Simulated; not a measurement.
# Co6Cr12Mg4Ge2O8, a composed functional: a self-consistent calculation at fixed positions

Program: an electronic-structure code (development build), plane waves with its own PAW datasets. The cell is a stack of two films. It was generated, and needn't be a real material.

## Input

Lengths are in Å, energies in eV and positions fractional. Keys for the starting density, mixing and convergence are left out.

```yaml
crystal:
  lattice:
    - [5.98771, 0.019994, -0.163412]
    - [3.01117, 4.996347, -0.00399]
    - [-0.546421, 0.300072, 19.057466]
  atoms:
    - { symbol: Co, position: [0.927694, 0.651384, 0.140252] }
    - { symbol: Co, position: [0.258228, 0.986908, 0.385621] }
    - { symbol: Co, position: [0.590449, 0.320585, 0.635247] }
    - { symbol: Co, position: [0.256726, 0.993142, 0.201762] }
    - { symbol: Co, position: [0.597452, 0.321266, 0.451262] }
    - { symbol: Co, position: [0.92021, 0.652947, 0.698394] }
    - { symbol: Cr, position: [0.424182, 0.156201, 0.046341] }
    - { symbol: Cr, position: [0.765852, 0.48242, 0.296529] }
    - { symbol: Cr, position: [0.098301, 0.818981, 0.542328] }
    - { symbol: Cr, position: [0.588104, 0.328791, 0.171192] }
    - { symbol: Cr, position: [0.925574, 0.658572, 0.419037] }
    - { symbol: Cr, position: [0.262657, 0.983976, 0.666261] }
    - { symbol: Cr, position: [0.435638, 0.651004, 0.047681] }
    - { symbol: Cr, position: [0.769155, 0.988151, 0.295677] }
    - { symbol: Cr, position: [0.095102, 0.32122, 0.541928] }
    - { symbol: Cr, position: [0.922837, 0.15256, 0.046447] }
    - { symbol: Cr, position: [0.254523, 0.491936, 0.293057] }
    - { symbol: Cr, position: [0.596277, 0.824028, 0.5439] }
    - { symbol: Mg, position: [0.111749, 0.34556, 0.783494] }
    - { symbol: Mg, position: [0.285917, 0.503803, 0.905782] }
    - { symbol: Mg, position: [0.112401, 0.840074, 0.784511] }
    - { symbol: Mg, position: [0.612742, 0.348501, 0.785019] }
    - { symbol: Ge, position: [0.946553, 0.177959, 0.937234] }
    - { symbol: Ge, position: [0.613607, 0.840093, 0.874257] }
    - { symbol: O, position: [0.10661, 0.846497, 0.96688] }
    - { symbol: O, position: [0.933881, 0.681129, 0.843994] }
    - { symbol: O, position: [0.110924, 0.341934, 0.965186] }
    - { symbol: O, position: [0.61042, 0.837492, 0.96501] }
    - { symbol: O, position: [0.611792, 0.341281, 0.964801] }
    - { symbol: O, position: [0.437577, 0.179855, 0.845476] }
    - { symbol: O, position: [0.940735, 0.178987, 0.844871] }
    - { symbol: O, position: [0.446545, 0.672349, 0.846689] }
kpoints:
  mp_grid: { grid: [4, 4, 1], shift: [0.0, 0.0, 0.0] }
magnetization:
  spin_polarized: false
scf:
  occupations: { method: fermi_dirac }
  lower_state_search: "off"
hamiltonian:
  pseudopotentials: { kind: paw }
  xc: { exchange: r2scan, correlation: pbe }
basis:
  ecutwfc: 500
```

## Result

- Free energy: -92178.1386 eV per cell, -2880.5668 eV per atom (its zero depends on the PAW datasets)
- Energy extrapolated to zero smearing: -92177.3043 eV per cell
- Valence electrons: 386
- k-points at the start of the run: 10
- Spin: not polarised

Electrons near each atom are the smooth valence density's integral over a sphere (radii in Å: Co 1.39, Cr 1.40, Mg 1.40, Ge 1.40, O 0.95). The spheres may overlap, only waves up to 11 Å⁻¹ are summed, and the values aren't ionic charges.

| Atom | Electrons |
|---|---|
| Co 1 | 15.76 |
| Co 2 | 15.76 |
| Co 3 | 15.81 |
| Co 4 | 15.74 |
| Co 5 | 15.76 |
| Co 6 | 16.15 |
| Cr 7 | 12.82 |
| Cr 8 | 12.71 |
| Cr 9 | 12.71 |
| Cr 10 | 12.70 |
| Cr 11 | 12.72 |
| Cr 12 | 12.73 |
| Cr 13 | 12.83 |
| Cr 14 | 12.73 |
| Cr 15 | 12.73 |
| Cr 16 | 13.26 |
| Cr 17 | 12.67 |
| Cr 18 | 12.67 |
| Mg 19 | 9.66 |
| Mg 20 | 9.81 |
| Mg 21 | 9.47 |
| Mg 22 | 9.34 |
| Ge 23 | 15.26 |
| Ge 24 | 14.84 |
| O 25 | 5.81 |
| O 26 | 5.84 |
| O 27 | 5.77 |
| O 28 | 5.73 |
| O 29 | 5.78 |
| O 30 | 5.89 |
| O 31 | 5.89 |
| O 32 | 5.87 |

Long-wave Fourier components of the smooth valence density, as its integral over the cell times exp(-iG·r), in electrons:

| h k l | d, Å | Re | Im |
|---|---|---|---|
| 0 0 1 | 19.028 | 19.8 | 9.91 |
| 0 0 2 | 9.514 | 10.4 | 16.3 |
| 0 0 3 | 6.343 | -1.60 | 14.4 |
| 1 1 0 | 5.147 | 7.50 | -2.02 |
| 1 0 0 | 5.110 | 8.02 | -1.12 |
| 1 0 -1 | 5.016 | -8.43 | -7.81 |
| 1 1 -1 | 5.009 | 11.6 | -2.35 |
| 0 1 0 | 4.984 | -3.18 | -7.50 |
| 1 1 1 | 4.929 | 10.7 | -8.76 |
| 0 1 1 | 4.859 | 0.28 | -15.5 |
| 1 0 1 | 4.858 | -2.26 | 6.33 |
| 0 1 -1 | 4.785 | 6.30 | -9.39 |
| 0 0 4 | 4.757 | -2.47 | -7.73 |
| 1 0 -2 | 4.627 | -7.99 | -4.18 |

This state isn't known to be the ground state.
